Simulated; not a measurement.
# WOCl4, r2SCAN: a self-consistent calculation at fixed positions

Program: an electronic-structure code (development build), plane waves with its own PAW datasets. The cell is a slab in vacuum. It was generated, and needn't be a real material.

## Input

Lengths are in Å, energies in eV and positions fractional. Keys for the starting density, mixing and convergence are left out.

```yaml
crystal:
  lattice:
    - [6.282583, 0.0, 0.0]
    - [0.607775, 6.25077, 0.0]
    - [0.0, 0.0, 13.953659]
  atoms:
    - { symbol: W, position: [0.866371, 0.865422, 0.176362] }
    - { symbol: O, position: [0.983223, 0.96647, 0.033578] }
    - { symbol: Cl, position: [0.214429, 0.677459, 0.173139] }
    - { symbol: Cl, position: [0.743632, 0.607671, 0.086504] }
    - { symbol: Cl, position: [0.583011, 0.096975, 0.146234] }
    - { symbol: Cl, position: [0.038693, 0.162284, 0.227286] }
kpoints:
  mp_grid: { grid: [3, 3, 1], shift: [0.0, 0.0, 0.0] }
magnetization:
  spin_polarized: false
scf:
  occupations: { method: fermi_dirac }
  lower_state_search: "off"
hamiltonian:
  pseudopotentials: { kind: paw }
  xc: r2scan
basis:
  ecutwfc: 500
```

## Result

- Free energy: -15298.9406 eV per cell, -2549.8234 eV per atom (its zero depends on the PAW datasets)
- Energy extrapolated to zero smearing: -15298.9197 eV per cell
- Valence electrons: 48
- k-points at the start of the run: 5
- Spin: not polarised

Electrons near each atom are the smooth valence density's integral over a sphere (radii in Å: W 1.40, O 0.95, Cl 1.28). The spheres may overlap, only waves up to 11 Å⁻¹ are summed, and the values aren't ionic charges.

| Atom | Electrons |
|---|---|
| W 1 | 12.24 |
| O 2 | 5.30 |
| Cl 3 | 6.19 |
| Cl 4 | 6.23 |
| Cl 5 | 6.25 |
| Cl 6 | 6.21 |

Long-wave Fourier components of the smooth valence density, as the integral over the cell of the density times exp(-iG·r), in electrons:

| h k l | d, Å | Re | Im |
|---|---|---|---|
| 0 0 1 | 13.954 | 25.9 | -34.7 |
| 0 0 2 | 6.977 | -10.0 | -30.1 |
| 1 0 0 | 6.253 | 15.2 | 10.6 |
| 0 1 0 | 6.251 | 14.0 | 10.3 |
| 1 0 1 | 5.706 | 13.3 | -2.31 |
| 1 0 -1 | 5.706 | 0.80 | 18.6 |
| 0 1 1 | 5.705 | 13.5 | -2.19 |
| 0 1 -1 | 5.705 | 0.48 | 17.6 |
| 1 0 2 | 4.657 | 5.30 | -3.53 |
| 1 0 -2 | 4.657 | -12.5 | 7.45 |
| 0 1 2 | 4.656 | 5.71 | -6.41 |
| 0 1 -2 | 4.656 | -12.8 | 7.48 |
| 1 1 0 | 4.652 | 4.48 | 10.4 |
| 0 0 3 | 4.651 | -18.2 | -3.13 |

This state isn't known to be the ground state.
